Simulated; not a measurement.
# Pb2Bi2Cl2Co4, r2SCAN: a self-consistent calculation at fixed positions

Program: an electronic-structure code (development build), plane waves with its own PAW datasets. The cell is a known structure type with other elements put in, at an estimated volume. It was generated, and needn't be a real material.

## Input

Lengths are in Å, energies in eV and positions fractional. Keys for the starting density, mixing and convergence are left out.

```yaml
crystal:
  lattice:
    - [-5.78635958, 0.0, 0.0]
    - [0.0, -5.73288703, 0.0]
    - [2.89317979, 0.0, 6.38844062]
  atoms:
    - { symbol: Pb, position: [0.385, 0.75, 0.77] }
    - { symbol: Pb, position: [0.615, 0.25, 0.23] }
    - { symbol: Bi, position: [0.09, 0.75, 0.18] }
    - { symbol: Bi, position: [0.91, 0.25, 0.82] }
    - { symbol: Cl, position: [0.75, 0.75, 0.5] }
    - { symbol: Cl, position: [0.25, 0.25, 0.5] }
    - { symbol: Co, position: [0.75, 0.0, 0.0] }
    - { symbol: Co, position: [0.25, 0.5, 0.0] }
    - { symbol: Co, position: [0.25, 0.0, 0.0] }
    - { symbol: Co, position: [0.75, 0.5, 0.0] }
kpoints:
  mp_grid: { grid: [4, 3, 3], shift: [0.5, 0.0, 0.5] }
magnetization:
  spin_polarized: false
scf:
  occupations: { method: fermi_dirac, width: 0.012 }
  lower_state_search: "off"
hamiltonian:
  pseudopotentials: { kind: paw }
  xc: r2scan
basis:
  ecutwfc: 500
```

## Result

- Free energy: -71350.5989 eV per cell, -7135.0599 eV per atom (its zero depends on the PAW datasets)
- Energy extrapolated to zero smearing: -71350.5973 eV per cell
- Valence electrons: 140
- k-points at the start of the run: 12
- Spin: not polarised

Electrons near each atom are the smooth valence density's integral over a sphere (radii in Å: Pb 1.40, Bi 1.40, Cl 1.28, Co 1.39). The spheres may overlap, only waves up to 11 Å⁻¹ are summed, and the values aren't ionic charges.

| Atom | Electrons |
|---|---|
| Pb 1 | 12.17 |
| Pb 2 | 12.17 |
| Bi 3 | 13.24 |
| Bi 4 | 13.24 |
| Cl 5 | 6.15 |
| Cl 6 | 6.15 |
| Co 7 | 17.04 |
| Co 8 | 17.04 |
| Co 9 | 17.04 |
| Co 10 | 17.04 |

Long-wave Fourier components of the smooth valence density, as its integral over the cell times exp(-iG·r), in electrons:

| h k l | d, Å | Re | Im |
|---|---|---|---|
| 0 0 1 | 6.388 | 64.8 | 0.00 |
| 1 0 0 | 5.271 | 3.39 | 0.00 |
| 1 0 -1 | 5.271 | 3.39 | 0.00 |
| 0 1 1 | 4.267 | -0.52 | 0.00 |
| 0 1 -1 | 4.267 | 0.52 | 0.00 |
| 1 1 0 | 3.880 | 13.3 | 0.00 |
| 1 1 -1 | 3.880 | -13.3 | 0.00 |
| 1 -1 0 | 3.880 | -13.3 | 0.00 |
| 1 -1 -1 | 3.880 | 13.3 | 0.00 |
| 1 0 1 | 3.430 | 7.28 | 0.00 |
| 1 0 -2 | 3.430 | 7.29 | 0.00 |
| 0 0 2 | 3.194 | 33.9 | 0.00 |
| 1 1 1 | 2.943 | 34.4 | 0.00 |
| 1 1 -2 | 2.943 | -34.4 | 0.00 |

This state isn't known to be the ground state.
